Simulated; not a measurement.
# Hf2O4F, r2SCAN with spin-orbit coupling: a self-consistent calculation at fixed positions

Program: an electronic-structure code (development build), plane waves with its own PAW datasets. The cell is a crystal's, with a point defect. It was generated, and needn't be a real material.

## Input

Lengths are in Å, energies in eV and positions fractional. Keys for the starting density, mixing and convergence are left out.

```yaml
crystal:
  lattice:
    - [-2.776261, 0.083547, 2.679716]
    - [2.772195, 0.002352, 2.67565]
    - [-0.081195, 5.473314, 0.085899]
  atoms:
    - { symbol: Hf, position: [0.994373, 0.031392, 0.026441] }
    - { symbol: Hf, position: [0.489027, 0.517386, 0.517399] }
    - { symbol: O, position: [0.025714, 0.502455, 0.261981] }
    - { symbol: O, position: [0.49442, 0.979296, 0.736721] }
    - { symbol: O, position: [0.960327, 0.491846, 0.724681] }
    - { symbol: O, position: [0.513474, 0.980195, 0.259833] }
    - { symbol: F, position: [0.558687, 0.485655, 0.062311] }
kpoints:
  mp_grid: { grid: [5, 5, 4], shift: [0.0, 0.5, 0.5] }
magnetization:
  noncollinear: true
  spin_orbit: true
scf:
  occupations: { method: cold, width: 0.0433 }
hamiltonian:
  pseudopotentials: { kind: paw_fr }
  xc: r2scan
basis:
  ecutwfc: 500
```

## Result

- Free energy: -34504.8534 eV per cell, -4929.2648 eV per atom (its zero depends on the PAW datasets)
- Energy extrapolated to zero smearing: -34504.8539 eV per cell
- Valence electrons: 83
- k-points at the start of the run: 50
- Spin: spinor wavefunctions, with every site's spin moment under 0.01 μB

Electrons near each atom are the smooth valence density's integral over a sphere (radii in Å: Hf 1.40, O 0.95, F 0.96). The spheres may overlap, only waves up to 11 Å⁻¹ are summed, and the values aren't ionic charges.

| Atom | Electrons |
|---|---|
| Hf 1 | 23.46 |
| Hf 2 | 23.72 |
| O 3 | 5.66 |
| O 4 | 5.66 |
| O 5 | 5.66 |
| O 6 | 5.67 |
| F 7 | 6.72 |

Long-wave Fourier components of the smooth valence density, as its integral over the cell times exp(-iG·r), in electrons:

| h k l | d, Å | Re | Im |
|---|---|---|---|
| 0 0 1 | 5.470 | 3.72 | -3.78 |
| 1 0 0 | 3.853 | -5.94 | 2.23 |
| 0 1 0 | 3.850 | -6.46 | -1.14 |
| 1 0 1 | 3.216 | 29.9 | 0.58 |
| 0 1 1 | 3.152 | 29.3 | -8.53 |
| 0 1 -1 | 3.145 | 30.7 | -3.26 |
| 1 0 -1 | 3.088 | 29.8 | 6.52 |
| 1 -1 0 | 2.773 | 19.8 | 5.49 |
| 0 0 2 | 2.735 | 18.2 | -13.4 |
| 1 1 0 | 2.677 | 20.3 | -6.00 |
| 1 -1 1 | 2.503 | 6.50 | -3.74 |
| 1 -1 -1 | 2.445 | 3.91 | 1.22 |
| 1 1 1 | 2.435 | 6.86 | -5.16 |
| 1 1 -1 | 2.375 | 3.84 | -0.42 |

A later search on this cell and these settings reached a state 13 meV per atom lower, so the state above isn't the ground state.
